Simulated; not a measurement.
# Cr2O2Br2, PBE0: a self-consistent calculation at fixed positions

Program: an electronic-structure code (development build), plane waves with its own PAW datasets. The cell is strained, with displaced atoms. It was generated, and needn't be a real material.

## Input

Lengths are in Å, energies in eV and positions fractional. Keys for the starting density, mixing and convergence are left out.

```yaml
crystal:
  lattice:
    - [3.737282, 0.013479, 0.027999]
    - [0.011277, 3.120218, -0.017775]
    - [0.060593, -0.045977, 8.072519]
  atoms:
    - { symbol: Cr, position: [0.215152, 0.219855, 0.116585], spin: 3.0 }
    - { symbol: Cr, position: [0.639817, 0.733552, 0.879754], spin: -3.0 }
    - { symbol: O, position: [0.222087, 0.771576, 0.947152], spin: 0.0 }
    - { symbol: O, position: [0.722965, 0.191644, 0.045606], spin: 0.0 }
    - { symbol: Br, position: [0.230052, 0.713127, 0.315869], spin: 0.0 }
    - { symbol: Br, position: [0.730884, 0.279483, 0.691676], spin: 0.0 }
kpoints:
  mp_grid: { grid: [5, 6, 3], shift: [0, 0, 0] }
magnetization:
  spin_polarized: true
scf:
  occupations: { method: methfessel_paxton, width: 0.2193 }
hamiltonian:
  pseudopotentials: { kind: paw }
  xc: pbe0
basis:
  ecutwfc: 420
```

## Result

- Free energy: -13460.3235 eV per cell, -2243.3872 eV per atom (its zero depends on the PAW datasets)
- Energy extrapolated to zero smearing: -13460.3235 eV per cell
- Valence electrons: 54
- k-points at the start of the run: 46
- Spin: collinear
- Total spin moment of the cell: about 0.0 μB

Electrons near each atom are the smooth valence density's integral over a sphere (radii in Å: Cr 1.40, O 0.95, Br 1.40). The spheres may overlap, only waves up to 11 Å⁻¹ are summed, and the values aren't ionic charges. The spin moments are the program's own, from other spheres that don't overlap.

| Atom | Electrons | Spin moment, μB |
|---|---|---|
| Cr 1 | 14.17 | 2.36 |
| Cr 2 | 14.89 | -2.01 |
| O 3 | 5.93 | -0.05 |
| O 4 | 5.81 | 0.00 |
| Br 5 | 6.41 | 0.00 |
| Br 6 | 6.52 | 0.00 |

Long-wave Fourier components of the smooth valence density, as its integral over the cell times exp(-iG·r), in electrons:

| h k l | d, Å | Re | Im |
|---|---|---|---|
| 0 0 1 | 8.071 | 25.5 | 0.58 |
| 0 0 2 | 4.036 | 4.00 | 0.73 |
| 1 0 0 | 3.737 | -4.42 | -2.10 |
| 1 0 1 | 3.411 | -18.4 | -7.56 |
| 1 0 -1 | 3.372 | 12.2 | 4.70 |
| 0 1 0 | 3.120 | 1.80 | 0.39 |
| 0 1 -1 | 2.921 | 13.0 | 2.01 |
| 0 1 1 | 2.899 | -6.73 | -1.91 |
| 1 0 2 | 2.763 | -7.28 | -6.65 |
| 1 0 -2 | 2.722 | 7.04 | 5.76 |
| 0 0 3 | 2.691 | -1.54 | -0.29 |
| 0 1 -2 | 2.482 | 25.2 | 2.66 |
| 0 1 2 | 2.455 | -20.4 | -3.07 |
| 1 1 0 | 2.404 | -2.45 | -6.27 |

This state isn't known to be the ground state. A hybrid can settle in a wrong state on a partly filled d or f shell, so these values are doubtful.
